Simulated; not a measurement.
# Li4Mn2Si2O8, r2SCAN: a self-consistent calculation at fixed positions

Program: an electronic-structure code (development build), plane waves with its own PAW datasets. The cell is a slab in vacuum. It was generated, and needn't be a real material.

## Input

Lengths are in Å, energies in eV and positions fractional. Keys for the starting density, mixing and convergence are left out.

```yaml
crystal:
  lattice:
    - [5.006718, 0.0, 0.0]
    - [-0.086143, -5.324467, 0.0]
    - [0.0, 0.0, 14.517065]
  atoms:
    - { symbol: Li, position: [0.004135, 0.777509, 0.284234] }
    - { symbol: Li, position: [0.498328, 0.107058, 0.284364] }
    - { symbol: Li, position: [0.008422, 0.821354, 0.058728] }
    - { symbol: Li, position: [0.485396, 0.152981, 0.067298] }
    - { symbol: Mn, position: [0.002393, 0.289266, 0.176326] }
    - { symbol: Mn, position: [0.504717, 0.579903, 0.395556] }
    - { symbol: Si, position: [0.011725, 0.245923, 0.392379] }
    - { symbol: Si, position: [0.485898, 0.649446, 0.168495] }
    - { symbol: O, position: [0.16792, 0.655046, 0.170425] }
    - { symbol: O, position: [0.673862, 0.235527, 0.394304] }
    - { symbol: O, position: [0.588796, 0.33296, 0.176219] }
    - { symbol: O, position: [0.089518, 0.533638, 0.39301] }
    - { symbol: O, position: [0.113014, 0.122744, 0.295054] }
    - { symbol: O, position: [0.621456, 0.758505, 0.265373] }
    - { symbol: O, position: [0.091945, 0.174323, 0.053878] }
    - { symbol: O, position: [0.596434, 0.809653, 0.080323] }
kpoints:
  mp_grid: { grid: [4, 4, 1], shift: [0.5, 0.5, 0.0] }
magnetization:
  spin_polarized: false
scf:
  occupations: { method: fermi_dirac, width: 0.0423 }
  lower_state_search: "off"
hamiltonian:
  pseudopotentials: { kind: paw }
  xc: r2scan
basis:
  ecutwfc: 500
```

## Result

- Free energy: -14460.2492 eV per cell, -903.7656 eV per atom (its zero depends on the PAW datasets)
- Energy extrapolated to zero smearing: -14460.2244 eV per cell
- Valence electrons: 98
- k-points at the start of the run: 8
- Spin: not polarised

Electrons near each atom are the smooth valence density's integral over a sphere (radii in Å: Li 1.40, Mn 1.40, Si 1.40, O 0.95). The spheres may overlap, only waves up to 11 Å⁻¹ are summed, and the values aren't ionic charges.

| Atom | Electrons |
|---|---|
| Li 1 | 3.62 |
| Li 2 | 3.63 |
| Li 3 | 3.11 |
| Li 4 | 3.39 |
| Mn 5 | 14.43 |
| Mn 6 | 14.08 |
| Si 7 | 6.04 |
| Si 8 | 6.78 |
| O 9 | 5.87 |
| O 10 | 5.75 |
| O 11 | 5.75 |
| O 12 | 5.83 |
| O 13 | 5.85 |
| O 14 | 5.82 |
| O 15 | 5.56 |
| O 16 | 5.81 |

Long-wave Fourier components of the smooth valence density, as its integral over the cell times exp(-iG·r), in electrons:

| h k l | d, Å | Re | Im |
|---|---|---|---|
| 0 0 1 | 14.517 | 2.77 | -70.0 |
| 0 0 2 | 7.258 | -13.6 | -1.50 |
| 0 1 0 | 5.324 | -13.0 | -8.43 |
| 1 0 0 | 5.006 | 0.36 | -0.10 |
| 0 1 1 | 4.999 | 6.02 | 6.25 |
| 0 1 -1 | 4.999 | 19.1 | -13.6 |
| 0 0 3 | 4.839 | -1.54 | -21.8 |
| 1 0 1 | 4.733 | 10.0 | -4.34 |
| 1 0 -1 | 4.733 | 9.88 | -0.86 |
| 0 1 2 | 4.293 | -4.84 | -5.76 |
| 0 1 -2 | 4.293 | 6.80 | 11.8 |
| 1 0 2 | 4.121 | -7.63 | -11.9 |
| 1 0 -2 | 4.121 | -3.27 | 12.1 |
| 1 -1 0 | 3.677 | 6.26 | 18.9 |

This state isn't known to be the ground state.
